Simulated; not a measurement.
# SBi2Te2, PBE: a self-consistent calculation at fixed positions

Program: an electronic-structure code (development build), plane waves with its own PAW datasets. The cell is strained, with displaced atoms. It was generated, and needn't be a real material.

## Input

Lengths are in Å, energies in eV and positions fractional. Keys for the starting density, mixing and convergence are left out.

```yaml
crystal:
  lattice:
    - [0.820876, -4.200848, -0.067267]
    - [0.870426, -2.052644, -3.715837]
    - [9.59839, 4.426843, 0.064036]
  atoms:
    - { symbol: S, position: [0.035441, 0.959712, 0.01848] }
    - { symbol: Bi, position: [0.812055, 0.593577, 0.16866] }
    - { symbol: Bi, position: [0.24678, 0.408794, 0.815272] }
    - { symbol: Te, position: [0.504739, 0.202888, 0.410259] }
    - { symbol: Te, position: [0.365832, 0.824439, 0.610354] }
kpoints:
  mp_grid: { grid: [5, 5, 2], shift: [0.0, 0.5, 0.5] }
magnetization:
  spin_polarized: false
scf:
  occupations: { method: fermi_dirac }
  lower_state_search: "off"
hamiltonian:
  pseudopotentials: { kind: paw }
  xc: pbe
basis:
  ecutwfc: 420
```

## Result

- Free energy: -39655.1544 eV per cell, -7931.0309 eV per atom (its zero depends on the PAW datasets)
- Energy extrapolated to zero smearing: -39655.1264 eV per cell
- Valence electrons: 68
- k-points at the start of the run: 25
- Spin: not polarised

Electrons near each atom are the smooth valence density's integral over a sphere (radii in Å: S 1.32, Bi 1.40, Te 1.40). The spheres may overlap, only waves up to 11 Å⁻¹ are summed, and the values aren't ionic charges.

| Atom | Electrons |
|---|---|
| S 1 | 5.15 |
| Bi 2 | 12.59 |
| Bi 3 | 12.63 |
| Te 4 | 14.00 |
| Te 5 | 13.96 |

Long-wave Fourier components of the smooth valence density, as its integral over the cell times exp(-iG·r), in electrons:

| h k l | d, Å | Re | Im |
|---|---|---|---|
| 0 0 1 | 10.193 | -6.49 | 1.57 |
| 0 0 2 | 5.096 | -1.65 | -3.36 |
| 1 1 0 | 3.706 | -8.57 | 3.05 |
| 0 1 0 | 3.682 | -4.33 | 0.26 |
| 1 1 -1 | 3.669 | -3.51 | -6.11 |
| 1 0 -1 | 3.651 | -1.54 | 7.80 |
| 0 1 1 | 3.606 | -12.4 | 3.26 |
| 1 0 0 | 3.535 | -10.8 | -9.07 |
| 0 0 3 | 3.398 | -7.75 | -5.05 |
| 1 0 -2 | 3.348 | -9.83 | 5.82 |
| 0 1 -1 | 3.336 | -7.08 | 1.94 |
| 1 1 1 | 3.322 | -2.47 | 4.84 |
| 1 1 -2 | 3.245 | 36.3 | 4.36 |
| 0 1 2 | 3.174 | 37.5 | -2.68 |

This state isn't known to be the ground state.
